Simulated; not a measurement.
# Cs4P6, PBE: a self-consistent calculation at fixed positions

Program: an electronic-structure code (development build), plane waves with its own PAW datasets. The cell is strained, with displaced atoms. It was generated, and needn't be a real material.

## Input

Lengths are in Å, energies in eV and positions fractional. Keys for the starting density, mixing and convergence are left out.

```yaml
crystal:
  lattice:
    - [-5.135014, 0.00463, 4.782701]
    - [5.120904, -0.023606, 4.767792]
    - [-0.028291, 7.683854, 4.760168]
  atoms:
    - { symbol: Cs, position: [0.751659, 0.254016, 0.50876] }
    - { symbol: Cs, position: [0.231518, 0.742417, 0.517537] }
    - { symbol: P, position: [0.121901, 0.124386, 0.152275] }
    - { symbol: P, position: [0.261979, 0.279456, 0.847877] }
    - { symbol: P, position: [0.885247, 0.882102, 0.845802] }
    - { symbol: P, position: [0.732201, 0.729511, 0.154809] }
    - { symbol: P, position: [0.868337, 0.85368, 0.286854] }
    - { symbol: P, position: [0.165757, 0.149652, 0.704913] }
    - { symbol: Cs, position: [0.716796, 0.285902, 0.989076] }
    - { symbol: Cs, position: [0.28966, 0.72023, 0.993492] }
kpoints:
  mp_grid: { grid: [3, 3, 3], shift: [0.5, 0.0, 0.0] }
magnetization:
  spin_polarized: false
scf:
  occupations: { method: gaussian, width: 0.014 }
  lower_state_search: "off"
hamiltonian:
  pseudopotentials: { kind: paw }
  xc: pbe
basis:
  ecutwfc: 420
```

## Result

- Free energy: -27221.6956 eV per cell, -2722.1696 eV per atom (its zero depends on the PAW datasets)
- Energy extrapolated to zero smearing: -27221.6956 eV per cell
- Valence electrons: 66
- k-points at the start of the run: 14
- Spin: not polarised

Electrons near each atom are the smooth valence density's integral over a sphere (radii in Å: Cs 1.40, P 1.39). The spheres may overlap, only waves up to 11 Å⁻¹ are summed, and the values aren't ionic charges.

| Atom | Electrons |
|---|---|
| Cs 1 | 6.69 |
| Cs 2 | 6.69 |
| P 3 | 4.55 |
| P 4 | 4.64 |
| P 5 | 4.46 |
| P 6 | 4.53 |
| P 7 | 4.73 |
| P 8 | 4.71 |
| Cs 9 | 6.69 |
| Cs 10 | 6.69 |

Long-wave Fourier components of the smooth valence density, as its integral over the cell times exp(-iG·r), in electrons:

| h k l | d, Å | Re | Im |
|---|---|---|---|
| 0 0 1 | 7.693 | 7.86 | 1.97 |
| 1 0 1 | 6.373 | 6.49 | -0.42 |
| 0 1 0 | 6.372 | 6.22 | -0.08 |
| 1 0 0 | 6.369 | 7.83 | -0.57 |
| 0 1 1 | 6.340 | 7.22 | -0.20 |
| 1 -1 0 | 5.128 | -1.13 | -0.85 |
| 1 1 1 | 4.775 | -3.95 | 0.05 |
| 1 -1 1 | 4.278 | 5.98 | -0.66 |
| 1 -1 -1 | 4.256 | 6.17 | 2.08 |
| 0 1 -1 | 4.146 | -6.66 | 0.35 |
| 1 0 2 | 4.139 | -7.47 | 0.16 |
| 1 0 -1 | 4.135 | -7.89 | 0.48 |
| 0 1 2 | 4.120 | -6.57 | -0.64 |
| 1 1 0 | 4.064 | 11.8 | 0.52 |

This state isn't known to be the ground state.
